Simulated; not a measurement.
# Si2Fe2Ho, PBE: a self-consistent calculation at fixed positions

Program: an electronic-structure code (development build), plane waves with its own PAW datasets. The cell is a known structure type with other elements put in, then strained and with its atoms displaced. It was generated, and needn't be a real material.

## Input

Lengths are in Å, energies in eV and positions fractional. Keys for the starting density, mixing and convergence are left out.

```yaml
crystal:
  lattice:
    - [0.016897, 3.882115, 0.001803]
    - [3.999469, 0.016897, 0.016025]
    - [1.986772, 1.947097, -5.226408]
  atoms:
    - { symbol: Si, position: [0.376055, 0.345695, 0.24487], spin: 0.0 }
    - { symbol: Si, position: [0.648447, 0.603936, 0.756652], spin: 0.0 }
    - { symbol: Fe, position: [0.745093, 0.258785, 0.498005], spin: 4.0 }
    - { symbol: Fe, position: [0.232236, 0.735983, 0.518311], spin: 4.0 }
    - { symbol: Ho, position: [0.988582, 0.00091, 0.006447], spin: 4.0 }
kpoints:
  mp_grid: { grid: [5, 5, 4], shift: [0.5, 0.5, 0.0] }
magnetization:
  spin_polarized: true
scf:
  occupations: { method: fermi_dirac }
hamiltonian:
  pseudopotentials: { kind: paw }
  xc: pbe
basis:
  ecutwfc: 420
```

## Result

- Free energy: -21554.5138 eV per cell, -4310.9028 eV per atom (its zero depends on the PAW datasets)
- Energy extrapolated to zero smearing: -21554.3976 eV per cell
- Valence electrons: 61
- k-points at the start of the run: 51
- Spin: collinear
- Total spin moment of the cell: about 6.2 μB

Electrons near each atom are the smooth valence density's integral over a sphere (radii in Å: Si 1.40, Fe 1.40, Ho 1.40). The spheres may overlap, only waves up to 11 Å⁻¹ are summed, and the values aren't ionic charges. The spin moments are the program's own, from other spheres that don't overlap.

| Atom | Electrons | Spin moment, μB |
|---|---|---|
| Si 1 | 3.64 | -0.05 |
| Si 2 | 3.75 | -0.04 |
| Fe 3 | 15.85 | 1.33 |
| Fe 4 | 15.88 | 1.21 |
| Ho 5 | 18.86 | 3.63 |

Long-wave Fourier components of the smooth valence density, as its integral over the cell times exp(-iG·r), in electrons:

| h k l | d, Å | Re | Im |
|---|---|---|---|
| 0 0 1 | 5.235 | -10.5 | 0.74 |
| 0 1 0 | 3.746 | 11.1 | -0.52 |
| 0 1 1 | 3.726 | 12.9 | -1.16 |
| 1 0 0 | 3.641 | 14.0 | 1.35 |
| 1 0 1 | 3.639 | 13.1 | 0.72 |
| 1 1 1 | 2.797 | -7.38 | -0.34 |
| 1 -1 0 | 2.774 | -7.47 | -0.65 |
| 0 1 -1 | 2.640 | 16.1 | 0.79 |
| 0 1 2 | 2.619 | 14.2 | -1.00 |
| 0 0 2 | 2.618 | 31.3 | -3.11 |
| 1 0 -1 | 2.596 | 10.8 | 0.99 |
| 1 0 2 | 2.594 | 11.0 | -0.14 |
| 1 1 0 | 2.474 | 31.3 | 2.51 |
| 1 1 2 | 2.461 | 31.7 | -0.45 |

This state isn't known to be the ground state. An open f shell has many self-consistent states, and a run often ends in a higher one.
